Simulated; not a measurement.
# Nb3Mn3Ge3, PBE: a self-consistent calculation at fixed positions

Program: an electronic-structure code (development build), plane waves with its own PAW datasets. The cell is strained, with displaced atoms. It was generated, and needn't be a real material.

## Input

Lengths are in Å, energies in eV and positions fractional. Keys for the starting density, mixing and convergence are left out.

```yaml
crystal:
  lattice:
    - [6.42333, -0.084017, 0.015845]
    - [-3.284426, 5.623589, 0.028512]
    - [0.008797, 0.023358, 3.591895]
  atoms:
    - { symbol: Nb, position: [0.558084, 0.978878, 0.512301] }
    - { symbol: Nb, position: [0.425195, 0.37928, 0.520047] }
    - { symbol: Nb, position: [0.022959, 0.584321, 0.476478] }
    - { symbol: Mn, position: [0.245304, 0.009303, 0.024129] }
    - { symbol: Mn, position: [0.774036, 0.763011, 0.048171] }
    - { symbol: Mn, position: [0.995665, 0.257464, 0.980579] }
    - { symbol: Ge, position: [0.36316, 0.678407, 0.011348] }
    - { symbol: Ge, position: [0.693877, 0.336352, 0.962964] }
    - { symbol: Ge, position: [0.000218, 0.98754, 0.47665] }
kpoints:
  mp_grid: { grid: [3, 3, 5], shift: [0.5, 0.5, 0.0] }
magnetization:
  spin_polarized: false
scf:
  occupations: { method: fermi_dirac }
  lower_state_search: "off"
hamiltonian:
  pseudopotentials: { kind: paw }
  xc: pbe
basis:
  ecutwfc: 420
```

## Result

- Free energy: -38239.3917 eV per cell, -4248.8213 eV per atom (its zero depends on the PAW datasets)
- Energy extrapolated to zero smearing: -38239.2618 eV per cell
- Valence electrons: 126
- k-points at the start of the run: 23
- Spin: not polarised

Electrons near each atom are the smooth valence density's integral over a sphere (radii in Å: Nb 1.40, Mn 1.40, Ge 1.40). The spheres may overlap, only waves up to 11 Å⁻¹ are summed, and the values aren't ionic charges.

| Atom | Electrons |
|---|---|
| Nb 1 | 11.52 |
| Nb 2 | 11.41 |
| Nb 3 | 11.51 |
| Mn 4 | 15.08 |
| Mn 5 | 15.07 |
| Mn 6 | 14.96 |
| Ge 7 | 13.70 |
| Ge 8 | 13.77 |
| Ge 9 | 13.91 |

Long-wave Fourier components of the smooth valence density, as its integral over the cell times exp(-iG·r), in electrons:

| h k l | d, Å | Re | Im |
|---|---|---|---|
| 1 -1 0 | 5.630 | 4.23 | -2.16 |
| 0 1 0 | 5.580 | 8.08 | 0.17 |
| 1 0 0 | 5.504 | 6.96 | -0.09 |
| 0 0 1 | 3.592 | 20.2 | -3.23 |
| 1 -2 0 | 3.256 | 16.0 | -9.89 |
| 2 -1 0 | 3.211 | 10.2 | 4.62 |
| 1 1 0 | 3.183 | 8.13 | -9.92 |
| 0 1 1 | 3.038 | 4.07 | -4.27 |
| 1 -1 -1 | 3.031 | -2.28 | 7.55 |
| 1 -1 1 | 3.025 | -4.71 | -1.77 |
| 1 0 1 | 3.023 | -2.37 | -0.30 |
| 0 1 -1 | 3.002 | -12.1 | 2.62 |
| 1 0 -1 | 2.993 | -0.18 | 6.23 |
| 2 -2 0 | 2.815 | 4.14 | -8.28 |

This state isn't known to be the ground state.
